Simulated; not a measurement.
# Pd2Yb2In3Sb, PBE: a self-consistent calculation at fixed positions

Program: an electronic-structure code (development build), plane waves with its own PAW datasets. The cell is a crystal's, with a point defect. It was generated, and needn't be a real material.

## Input

Lengths are in Å, energies in eV and positions fractional. Keys for the starting density, mixing and convergence are left out.

```yaml
crystal:
  lattice:
    - [4.500595, -0.026269, 0.048496]
    - [2.280721, -5.196271, 0.050753]
    - [-0.078046, 0.036831, -7.284208]
  atoms:
    - { symbol: Pd, position: [0.72358, 0.584502, 0.784179] }
    - { symbol: Pd, position: [0.357464, 0.380749, 0.242483] }
    - { symbol: Yb, position: [0.428475, 0.132288, 0.76891] }
    - { symbol: Yb, position: [0.601861, 0.806701, 0.264393] }
    - { symbol: In, position: [0.104884, 0.68006, 0.96201] }
    - { symbol: In, position: [0.887136, 0.283317, 0.414168] }
    - { symbol: In, position: [0.83827, 0.237623, 0.078138] }
    - { symbol: Sb, position: [0.137284, 0.749796, 0.536426] }
kpoints:
  mp_grid: { grid: [5, 4, 3], shift: [0.0, 0.5, 0.0] }
magnetization:
  spin_polarized: false
scf:
  occupations: { method: fermi_dirac }
  lower_state_search: "off"
hamiltonian:
  pseudopotentials: { kind: paw }
  xc: pbe
basis:
  ecutwfc: 420
```

## Result

- Free energy: -64815.8684 eV per cell, -8101.9835 eV per atom (its zero depends on the PAW datasets)
- Energy extrapolated to zero smearing: -64815.7531 eV per cell
- Valence electrons: 138
- k-points at the start of the run: 30
- Spin: not polarised

Electrons near each atom are the smooth valence density's integral over a sphere (radii in Å: Pd 1.40, Yb 1.40, In 1.40, Sb 1.40). The spheres may overlap, only waves up to 11 Å⁻¹ are summed, and the values aren't ionic charges.

| Atom | Electrons |
|---|---|
| Pd 1 | 17.44 |
| Pd 2 | 17.69 |
| Yb 3 | 22.03 |
| Yb 4 | 22.15 |
| In 5 | 11.77 |
| In 6 | 11.79 |
| In 7 | 11.90 |
| Sb 8 | 13.18 |

Long-wave Fourier components of the smooth valence density, as its integral over the cell times exp(-iG·r), in electrons:

| h k l | d, Å | Re | Im |
|---|---|---|---|
| 0 0 1 | 7.283 | 3.46 | -6.13 |
| 0 1 0 | 5.183 | -9.40 | 2.34 |
| 0 1 -1 | 4.243 | -5.21 | -9.42 |
| 0 1 1 | 4.203 | -2.36 | -0.73 |
| 1 1 0 | 4.145 | -16.6 | 1.36 |
| 1 0 0 | 4.110 | -16.9 | 6.16 |
| 0 0 2 | 3.641 | -34.9 | 11.8 |
| 1 1 -1 | 3.640 | -3.63 | 13.4 |
| 1 0 -1 | 3.604 | -7.74 | 2.36 |
| 1 1 1 | 3.566 | -4.59 | -4.25 |
| 1 0 1 | 3.556 | 2.02 | 6.41 |
| 0 1 -2 | 2.994 | 0.12 | 8.68 |
| 0 1 2 | 2.966 | -4.14 | 2.47 |
| 1 1 -2 | 2.768 | 35.9 | 19.0 |

This state isn't known to be the ground state.
